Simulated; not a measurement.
# TaCuN2, PBE: a self-consistent calculation at fixed positions

Program: an electronic-structure code (development build), plane waves with its own PAW datasets. The cell is strained, with displaced atoms. It was generated, and needn't be a real material.

## Input

Lengths are in Å, energies in eV and positions fractional. Keys for the starting density, mixing and convergence are left out.

```yaml
crystal:
  lattice:
    - [3.093711, 0.001312, -0.020381]
    - [-1.545719, 2.670057, 0.015067]
    - [-0.038534, -1.770036, 5.707749]
  atoms:
    - { symbol: Ta, position: [0.52796, 0.016606, 0.515591] }
    - { symbol: Cu, position: [0.952587, 0.005078, 0.998447] }
    - { symbol: "N", position: [0.073541, 0.190329, 0.336839] }
    - { symbol: "N", position: [0.907667, 0.748802, 0.626749] }
kpoints:
  mp_grid: { grid: [7, 7, 3], shift: [0.0, 0.5, 0.5] }
magnetization:
  spin_polarized: false
scf:
  occupations: { method: fermi_dirac }
  lower_state_search: "off"
hamiltonian:
  pseudopotentials: { kind: paw }
  xc: pbe
basis:
  ecutwfc: 420
```

## Result

- Free energy: -17325.2164 eV per cell, -4331.3041 eV per atom (its zero depends on the PAW datasets)
- Energy extrapolated to zero smearing: -17325.2162 eV per cell
- Valence electrons: 42
- k-points at the start of the run: 74
- Spin: not polarised

Electrons near each atom are the smooth valence density's integral over a sphere (radii in Å: Ta 1.40, Cu 1.40, N 1.02). The spheres may overlap, only waves up to 11 Å⁻¹ are summed, and the values aren't ionic charges.

| Atom | Electrons |
|---|---|
| Ta 1 | 12.57 |
| Cu 2 | 18.51 |
| N 3 | 5.15 |
| N 4 | 5.45 |

Long-wave Fourier components of the smooth valence density, as its integral over the cell times exp(-iG·r), in electrons:

| h k l | d, Å | Re | Im |
|---|---|---|---|
| 0 0 1 | 5.711 | 1.54 | 0.48 |
| 0 0 2 | 2.855 | 18.7 | -1.34 |
| 1 -1 0 | 2.649 | 11.4 | 4.26 |
| 1 0 0 | 2.642 | 13.0 | 5.32 |
| 0 1 -1 | 2.637 | 12.2 | -0.22 |
| 1 0 -1 | 2.563 | 17.3 | 3.39 |
| 0 1 0 | 2.552 | 19.7 | -0.74 |
| 1 -1 1 | 2.545 | 19.0 | 3.56 |
| 1 -1 -1 | 2.283 | 11.3 | 5.33 |
| 0 1 -2 | 2.263 | 11.7 | -0.07 |
| 1 0 1 | 2.261 | 11.4 | 1.76 |
| 1 0 -2 | 2.120 | 4.31 | 3.77 |
| 0 1 1 | 2.110 | 4.05 | -0.74 |
| 1 -1 2 | 2.095 | 3.19 | 4.66 |

This state isn't known to be the ground state.
